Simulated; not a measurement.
# LuB2Co3, r2SCAN with spin-orbit coupling: a self-consistent calculation at fixed positions

Program: an electronic-structure code (development build), plane waves with its own PAW datasets. The cell is strained, with displaced atoms. It was generated, and needn't be a real material.

## Input

Lengths are in Å, energies in eV and positions fractional. Keys for the starting density, mixing and convergence are left out.

```yaml
crystal:
  lattice:
    - [5.185558, -0.015248, -0.088728]
    - [-2.605984, 4.45565, 0.129187]
    - [-0.054303, 0.059945, 3.038481]
  atoms:
    - { symbol: Lu, position: [0.984851, 0.982906, 0.000989] }
    - { symbol: B, position: [0.340535, 0.673023, 0.012234] }
    - { symbol: B, position: [0.666177, 0.333014, 0.998682] }
    - { symbol: Co, position: [0.485017, 0.003427, 0.496454], spin: 3, spin_axis: [-0.01787, 0.01972, 0.99965] }
    - { symbol: Co, position: [0.497702, 0.495855, 0.4621], spin: -3, spin_axis: [-0.01787, 0.01972, 0.99965] }
    - { symbol: Co, position: [0.010835, 0.503249, 0.500273], spin: 3, spin_axis: [-0.01787, 0.01972, 0.99965] }
kpoints:
  mp_grid: { grid: [4, 4, 6], shift: [0.5, 0.0, 0.0] }
magnetization:
  noncollinear: true
  spin_orbit: true
scf:
  occupations: { method: gaussian, width: 0.1006 }
hamiltonian:
  pseudopotentials: { kind: paw_fr }
  xc: r2scan
basis:
  ecutwfc: 500
```

## Result

- Free energy: -30424.5111 eV per cell, -5070.7518 eV per atom (its zero depends on the PAW datasets)
- Energy extrapolated to zero smearing: -30424.5049 eV per cell
- Valence electrons: 82
- k-points at the start of the run: 96
- Spin: spinor wavefunctions
- Total spin moment of the cell: about (0.0, 0.0, 0.5) μB

Electrons near each atom are the smooth valence density's integral over a sphere (radii in Å: Lu 1.40, B 1.15, Co 1.39). The spheres may overlap, only waves up to 11 Å⁻¹ are summed, and the values aren't ionic charges. The spin moments are the program's own, under a smooth weight round each atom that overlaps its neighbours', so an atom can show some of a neighbour's spin and they needn't add up to the total.

| Atom | Electrons | Spin moment (x, y, z), μB |
|---|---|---|
| Lu 1 | 22.93 | 0.00, 0.00, -0.04 |
| B 2 | 2.92 | 0.00, 0.00, 0.00 |
| B 3 | 2.85 | 0.00, 0.00, 0.00 |
| Co 4 | 17.20 | -0.01, 0.01, 0.67 |
| Co 5 | 17.19 | 0.01, -0.01, -0.76 |
| Co 6 | 17.12 | -0.01, 0.01, 0.70 |

Long-wave Fourier components of the smooth valence density, as its integral over the cell times exp(-iG·r), in electrons:

| h k l | d, Å | Re | Im |
|---|---|---|---|
| 1 -1 0 | 4.487 | 3.92 | -1.42 |
| 1 0 0 | 4.468 | 3.65 | -0.60 |
| 0 1 0 | 4.445 | 3.76 | 1.86 |
| 0 0 1 | 3.035 | -17.7 | -3.51 |
| 2 -1 0 | 2.591 | 5.75 | 4.97 |
| 1 -2 0 | 2.578 | 5.94 | -3.30 |
| 1 -1 -1 | 2.574 | 26.3 | 3.31 |
| 1 1 0 | 2.567 | 5.65 | 3.70 |
| 0 1 1 | 2.553 | 25.6 | 4.38 |
| 1 0 -1 | 2.523 | 25.4 | 0.56 |
| 1 0 1 | 2.499 | 25.0 | 6.39 |
| 0 1 -1 | 2.463 | 25.0 | -0.42 |
| 1 -1 1 | 2.458 | 25.6 | -1.79 |
| 2 -2 0 | 2.244 | 44.3 | 0.81 |

This state isn't known to be the ground state.
